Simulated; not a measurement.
# Cu10Er2, PBE: a self-consistent calculation at fixed positions

Program: an electronic-structure code (development build), plane waves with its own PAW datasets. The cell matches entry 1524136 of the Crystallography Open Database, at 1.008 times its volume per atom.

## Input

Lengths are in Å, energies in eV and positions fractional. Keys for the starting density, mixing and convergence are left out.

```yaml
crystal:
  lattice:
    - [3.51018894, 3.51018894, 7.02037787]
    - [-3.51018894, 3.51018894, 0.0]
    - [3.51018894, 3.51018894, 0.0]
  atoms:
    - { symbol: Cu, position: [0.125, 0.5, 0.625], spin: 1.0 }
    - { symbol: Cu, position: [0.625, 0.0, 0.625], spin: -1.0 }
    - { symbol: Cu, position: [0.375, 0.75, 0.625], spin: 1.0 }
    - { symbol: Cu, position: [0.875, 0.25, 0.625], spin: -1.0 }
    - { symbol: Cu, position: [0.125, 0.5, 0.125], spin: 1.0 }
    - { symbol: Cu, position: [0.625, 0.0, 0.125], spin: -1.0 }
    - { symbol: Cu, position: [0.375, 0.25, 0.625], spin: 1.0 }
    - { symbol: Cu, position: [0.875, 0.75, 0.625], spin: -1.0 }
    - { symbol: Cu, position: [0.25, 0.0, 0.25], spin: 1.0 }
    - { symbol: Cu, position: [0.75, 0.5, 0.25], spin: -1.0 }
    - { symbol: Er, position: [0.0, 0.0, 0.0], spin: 3.0 }
    - { symbol: Er, position: [0.5, 0.5, 0.0], spin: -3.0 }
kpoints:
  mp_grid: { grid: [3, 4, 5], shift: [0.0, 0.5, 0.0] }
magnetization:
  spin_polarized: true
scf:
  occupations: { method: fermi_dirac }
hamiltonian:
  pseudopotentials: { kind: paw }
  xc: pbe
basis:
  ecutwfc: 420
```

## Result

- Free energy: -90428.1511 eV per cell, -7535.6793 eV per atom (its zero depends on the PAW datasets)
- Energy extrapolated to zero smearing: -90427.9511 eV per cell
- Valence electrons: 234
- k-points at the start of the run: 30 (the crystal's symmetry wasn't imposed)
- Spin: collinear

Electrons near each atom are the smooth valence density's integral over a sphere (radii in Å: Cu 1.40, Er 1.40). The spheres may overlap, only waves up to 11 Å⁻¹ are summed, and the values aren't ionic charges. The spin moments are the program's own, from other spheres that don't overlap.

| Atom | Electrons | Spin moment, μB |
|---|---|---|
| Cu 1 | 18.76 | 0.00 |
| Cu 2 | 18.76 | 0.00 |
| Cu 3 | 18.77 | 0.00 |
| Cu 4 | 18.77 | 0.00 |
| Cu 5 | 18.76 | 0.00 |
| Cu 6 | 18.76 | 0.00 |
| Cu 7 | 18.77 | 0.00 |
| Cu 8 | 18.77 | 0.00 |
| Cu 9 | 18.16 | 0.00 |
| Cu 10 | 18.16 | 0.00 |
| Er 11 | 19.83 | 2.62 |
| Er 12 | 19.83 | -2.62 |

Long-wave Fourier components of the smooth valence density, as its integral over the cell times exp(-iG·r), in electrons:

| h k l | d, Å | Re | Im |
|---|---|---|---|
| 1 1 0 | 4.053 | -11.9 | 13.5 |
| 1 -1 0 | 4.053 | -11.9 | 13.5 |
| 2 0 1 | 4.053 | -12.0 | -13.5 |
| 0 0 1 | 4.053 | -12.0 | 13.5 |
| 1 1 1 | 3.510 | 0.64 | 0.00 |
| 1 -1 1 | 3.510 | 0.64 | 0.00 |
| 2 0 0 | 3.510 | 0.64 | 0.01 |
| 0 2 0 | 2.482 | 51.5 | 0.00 |
| 2 0 2 | 2.482 | 51.5 | 0.00 |
| 3 1 1 | 2.482 | 51.5 | 0.00 |
| 1 1 -1 | 2.482 | 51.5 | 0.00 |
| 1 -1 -1 | 2.482 | 51.5 | 0.00 |
| 3 -1 1 | 2.482 | 51.5 | 0.00 |
| 0 2 1 | 2.117 | 55.1 | -57.1 |

This state isn't known to be the ground state. An open f shell has many self-consistent states, and a run often ends in a higher one.
